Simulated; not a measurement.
# O2NaNi, PBEsol: a self-consistent calculation at fixed positions

Program: an electronic-structure code (development build), plane waves with its own PAW datasets. The cell is a known structure type with other elements put in, at an estimated volume. It was generated, and needn't be a real material.

## Input

Lengths are in Å, energies in eV and positions fractional. Keys for the starting density, mixing and convergence are left out.

```yaml
crystal:
  lattice:
    - [2.67727119, 0.0, 0.0]
    - [1.33828487, 5.11109492, 0.0]
    - [1.3371936, -0.03270634, 3.09508391]
  atoms:
    - { symbol: O, position: [0.425, 0.23, 0.92] }
    - { symbol: O, position: [0.575, 0.77, 0.08] }
    - { symbol: Na, position: [0.0, 0.5, 0.5] }
    - { symbol: Ni, position: [0.0, 0.0, 0.0], spin: 2, spin_axis: [1.0, 0.0, 0.0] }
kpoints:
  mp_grid: { grid: [7, 4, 6], shift: [0.5, 0.0, 0.0] }
magnetization:
  noncollinear: true
  spin_orbit: false
  spin_spiral: { q: [0.0, 0.0, 0.0] }
scf:
  occupations: { method: cold, width: 0.0159 }
hamiltonian:
  pseudopotentials: { kind: paw }
  xc: pbesol
basis:
  ecutwfc: 420
```

## Result

- Free energy: -8401.9550 eV per cell, -2100.4887 eV per atom (its zero depends on the PAW datasets)
- Energy extrapolated to zero smearing: -8401.9550 eV per cell
- Valence electrons: 39
- k-points at the start of the run: 86
- Spin: spinor wavefunctions

Electrons near each atom are the smooth valence density's integral over a sphere (radii in Å: O 0.95, Na 1.40, Ni 1.38). The spheres may overlap, only waves up to 11 Å⁻¹ are summed, and the values aren't ionic charges. The spin moments are the program's own, under a smooth weight round each atom that overlaps its neighbours', so an atom can show some of a neighbour's spin and they needn't add up to the total. Each is in the spiral's frame at its atom.

| Atom | Electrons | Spin moment (x, y, z), μB |
|---|---|---|
| O 1 | 5.68 | 0.24, 0.00, 0.00 |
| O 2 | 5.68 | 0.24, 0.00, 0.00 |
| Na 3 | 8.63 | 0.02, 0.00, 0.00 |
| Ni 4 | 19.07 | 0.66, 0.00, 0.00 |

Long-wave Fourier components of the smooth valence density, as its integral over the cell times exp(-iG·r), in electrons:

| h k l | d, Å | Re | Im |
|---|---|---|---|
| 0 1 0 | 5.111 | 9.50 | 0.00 |
| 0 0 1 | 3.095 | 14.8 | 0.00 |
| 0 1 -1 | 2.660 | 15.9 | 0.00 |
| 0 1 1 | 2.635 | 23.5 | 0.00 |
| 0 2 0 | 2.555 | 10.9 | 0.00 |
| 1 1 0 | 2.392 | 1.73 | 0.00 |
| 1 0 1 | 2.391 | 1.73 | 0.00 |
| 1 0 0 | 2.387 | 11.3 | 0.00 |
| 1 1 1 | 2.386 | 11.3 | 0.00 |
| 1 2 0 | 1.997 | 20.3 | 0.00 |
| 1 -1 1 | 1.997 | 20.3 | 0.00 |
| 1 -1 0 | 1.989 | 7.15 | 0.00 |
| 1 2 1 | 1.989 | 7.15 | 0.00 |
| 0 2 -1 | 1.981 | -0.57 | 0.00 |

This state isn't known to be the ground state.
